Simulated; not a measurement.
# SmSn3, a composed functional: a self-consistent calculation at fixed positions

Program: an electronic-structure code (development build), plane waves with its own PAW datasets. The cell matches entry 1541118 of the Crystallography Open Database, at 1.010 times its volume per atom.

## Input

Lengths are in Å, energies in eV and positions fractional. Keys for the starting density, mixing and convergence are left out.

```yaml
crystal:
  lattice:
    - [4.6921371, 0.0, 0.0]
    - [0.0, 4.6921371, 0.0]
    - [0.0, 0.0, 4.6921371]
  atoms:
    - { symbol: Sm, position: [0.0, 0.0, 0.0] }
    - { symbol: Sn, position: [0.0, 0.5, 0.5] }
    - { symbol: Sn, position: [0.5, 0.0, 0.5] }
    - { symbol: Sn, position: [0.5, 0.5, 0.0] }
kpoints:
  mp_grid: { grid: [4, 4, 4], shift: [0.5, 0.5, 0.5] }
magnetization:
  spin_polarized: false
scf:
  occupations: { method: fermi_dirac }
  lower_state_search: "off"
hamiltonian:
  pseudopotentials: { kind: paw }
  xc: { exchange: { rpbe: 0.87, slater: 0.13 }, correlation: lda }
basis:
  ecutwfc: 420
```

## Result

- Free energy: -26474.3452 eV per cell, -6618.5863 eV per atom (its zero depends on the PAW datasets)
- Energy extrapolated to zero smearing: -26474.0713 eV per cell
- Valence electrons: 58
- k-points at the start of the run: 4
- Spin: not polarised

Electrons near each atom are the smooth valence density's integral over a sphere (radii in Å: Sm 1.40, Sn 1.40). The spheres may overlap, only waves up to 11 Å⁻¹ are summed, and the values aren't ionic charges.

| Atom | Electrons |
|---|---|
| Sm 1 | 13.79 |
| Sn 2 | 12.28 |
| Sn 3 | 12.28 |
| Sn 4 | 12.28 |

Long-wave Fourier components of the smooth valence density, as its integral over the cell times exp(-iG·r), in electrons:

| h k l | d, Å | Re | Im |
|---|---|---|---|
| 0 0 1 | 4.692 | 1.13 | 0.00 |
| 0 1 0 | 4.692 | 1.13 | 0.00 |
| 1 0 0 | 4.692 | 1.13 | 0.00 |
| 0 1 1 | 3.318 | 0.58 | 0.00 |
| 0 1 -1 | 3.318 | 0.58 | 0.00 |
| 1 0 1 | 3.318 | 0.58 | 0.00 |
| 1 0 -1 | 3.318 | 0.58 | 0.00 |
| 1 1 0 | 3.318 | 0.58 | 0.00 |
| 1 -1 0 | 3.318 | 0.58 | 0.00 |
| 1 1 1 | 2.709 | 30.1 | 0.00 |
| 1 1 -1 | 2.709 | 30.1 | 0.00 |
| 1 -1 1 | 2.709 | 30.1 | 0.00 |
| 1 -1 -1 | 2.709 | 30.1 | 0.00 |
| 0 0 2 | 2.346 | 25.6 | 0.00 |

A later search on this cell and these settings reached a state 2.3 meV per atom lower, so the state above isn't the ground state.
